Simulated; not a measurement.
# ReO6MgSr2, r2SCAN: a self-consistent calculation at fixed positions

Program: an electronic-structure code (development build), plane waves with its own PAW datasets. The cell is a slab in vacuum. It was generated, and needn't be a real material.

## Input

Lengths are in Å, energies in eV and positions fractional. Keys for the starting density, mixing and convergence are left out.

```yaml
crystal:
  lattice:
    - [5.49558, 0.0, 0.0]
    - [2.631335, 4.961174, 0.0]
    - [0.0, 0.0, 20.83330966]
  atoms:
    - { symbol: Re, position: [0.977216, 0.950391, 0.40800046] }
    - { symbol: O, position: [0.117541, 0.13799, 0.46505159] }
    - { symbol: O, position: [0.477533, 0.935115, 0.58490199] }
    - { symbol: O, position: [0.415613, 0.494195, 0.58366967] }
    - { symbol: O, position: [0.150522, 0.654382, 0.4752936] }
    - { symbol: Mg, position: [0.27743, 0.336509, 0.52127727] }
    - { symbol: O, position: [0.640383, 0.145241, 0.46060749] }
    - { symbol: O, position: [0.924621, 0.480242, 0.59199954] }
    - { symbol: Sr, position: [0.640377, 0.594759, 0.45882194] }
    - { symbol: Sr, position: [0.940059, 0.002324, 0.57878869] }
kpoints:
  mp_grid: { grid: [4, 4, 1], shift: [0.5, 0.5, 0.0] }
magnetization:
  spin_polarized: false
scf:
  occupations: { method: fermi_dirac }
  lower_state_search: "off"
hamiltonian:
  pseudopotentials: { kind: paw }
  xc: r2scan
efield:
  axis: 3
  dipole_correction: true
basis:
  ecutwfc: 500
```

## Result

- Free energy: -23322.0568 eV per cell, -2332.2057 eV per atom (its zero depends on the PAW datasets)
- Energy extrapolated to zero smearing: -23321.8306 eV per cell
- Valence electrons: 81
- k-points at the start of the run: 8
- Spin: not polarised

Electrons near each atom are the smooth valence density's integral over a sphere (radii in Å: Re 1.40, O 0.95, Mg 1.40, Sr 1.40). The spheres may overlap, only waves up to 11 Å⁻¹ are summed, and the values aren't ionic charges.

| Atom | Electrons |
|---|---|
| Re 1 | 13.61 |
| O 2 | 5.64 |
| O 3 | 5.33 |
| O 4 | 5.41 |
| O 5 | 5.67 |
| Mg 6 | 9.86 |
| O 7 | 5.63 |
| O 8 | 5.34 |
| Sr 9 | 7.98 |
| Sr 10 | 7.93 |

Long-wave Fourier components of the smooth valence density, as its integral over the cell times exp(-iG·r), in electrons:

| h k l | d, Å | Re | Im |
|---|---|---|---|
| 0 0 1 | 20.833 | -73.0 | 1.13 |
| 0 0 2 | 10.417 | 52.1 | -1.57 |
| 0 0 3 | 6.944 | -25.7 | 0.52 |
| 0 0 4 | 5.208 | 1.92 | 2.50 |
| 0 1 0 | 4.961 | 5.79 | -2.62 |
| 1 0 0 | 4.855 | 10.5 | -3.84 |
| 0 1 1 | 4.826 | -2.18 | -3.05 |
| 0 1 -1 | 4.826 | -5.99 | 9.54 |
| 1 1 0 | 4.759 | 9.21 | 8.13 |
| 1 0 1 | 4.728 | -6.43 | -0.96 |
| 1 0 -1 | 4.728 | -10.5 | 9.78 |
| 1 1 1 | 4.640 | -5.62 | -14.2 |
| 1 1 -1 | 4.640 | -9.18 | -0.95 |
| 0 1 2 | 4.479 | -3.47 | 5.24 |

This state isn't known to be the ground state.
